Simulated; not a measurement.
# NiSnSm, a composed functional: a self-consistent calculation at fixed positions

Program: an electronic-structure code (development build), plane waves with its own PAW datasets. The cell is a known structure type with other elements put in, at an estimated volume. It was generated, and needn't be a real material.

## Input

Lengths are in Å, energies in eV and positions fractional. Keys for the starting density, mixing and convergence are left out.

```yaml
crystal:
  lattice:
    - [0.0, 3.29917196, 3.29917196]
    - [3.29917196, 0.0, 3.29917196]
    - [3.29917196, 3.29917196, 0.0]
  atoms:
    - { symbol: Ni, position: [0.0, 0.0, 0.0], spin: 2.0 }
    - { symbol: Sn, position: [0.25, 0.25, 0.25] }
    - { symbol: Sm, position: [0.5, 0.5, 0.5], spin: -5.0 }
kpoints:
  mp_grid: { grid: [3, 3, 3], shift: [0, 0, 0] }
magnetization:
  spin_polarized: true
scf:
  occupations: { method: fermi_dirac }
hamiltonian:
  pseudopotentials: { kind: paw }
  xc: { preset: r2scan0, exx: 0.086 }
basis:
  ecutwfc: 500
```

## Result

The hybrid ran on the mesh above. Its free energy and density were then corrected to a 5×5×5 mesh, by adding the change that an r2SCAN run showed between the two meshes.

- Free energy: -20139.9193 eV per cell, -6713.3064 eV per atom (its zero depends on the PAW datasets)
- Valence electrons: 48
- Spin: collinear
- Total spin moment of the cell: about -4.5 μB

Electrons near each atom are the smooth valence density's integral over a sphere (radii in Å: Ni 1.38, Sn 1.40, Sm 1.40). The spheres may overlap, only waves up to 11 Å⁻¹ are summed, and the values aren't ionic charges. The spin moments are the program's own, from other spheres that don't overlap.

| Atom | Electrons | Spin moment, μB |
|---|---|---|
| Ni 1 | 17.26 | 1.11 |
| Sn 2 | 12.58 | 0.07 |
| Sm 3 | 13.73 | -5.26 |

Long-wave Fourier components of the smooth valence density, as the integral over the cell of the density times exp(-iG·r), in electrons:

| h k l | d, Å | Re | Im |
|---|---|---|---|
| 0 0 1 | 3.810 | 4.45 | -9.84 |
| 0 1 0 | 3.810 | 4.45 | -9.84 |
| 1 0 0 | 3.810 | 4.46 | -9.83 |
| 1 1 1 | 3.810 | 4.54 | 9.81 |
| 0 1 1 | 3.299 | 14.7 | -0.03 |
| 1 0 1 | 3.299 | 14.7 | -0.04 |
| 1 1 0 | 3.299 | 14.7 | -0.04 |
| 0 1 -1 | 2.333 | 24.4 | 0.00 |
| 1 0 -1 | 2.333 | 24.4 | -0.01 |
| 1 1 2 | 2.333 | 24.6 | 0.01 |
| 1 -1 0 | 2.333 | 24.4 | -0.01 |
| 1 2 1 | 2.333 | 24.6 | 0.01 |
| 2 1 1 | 2.333 | 24.5 | 0.00 |
| 0 1 2 | 1.990 | 5.33 | 5.06 |

This state isn't known to be the ground state. The atoms' spin moments are those before the correction to the finer mesh. A hybrid can settle in a wrong state on a partly filled d or f shell, so these values are doubtful.
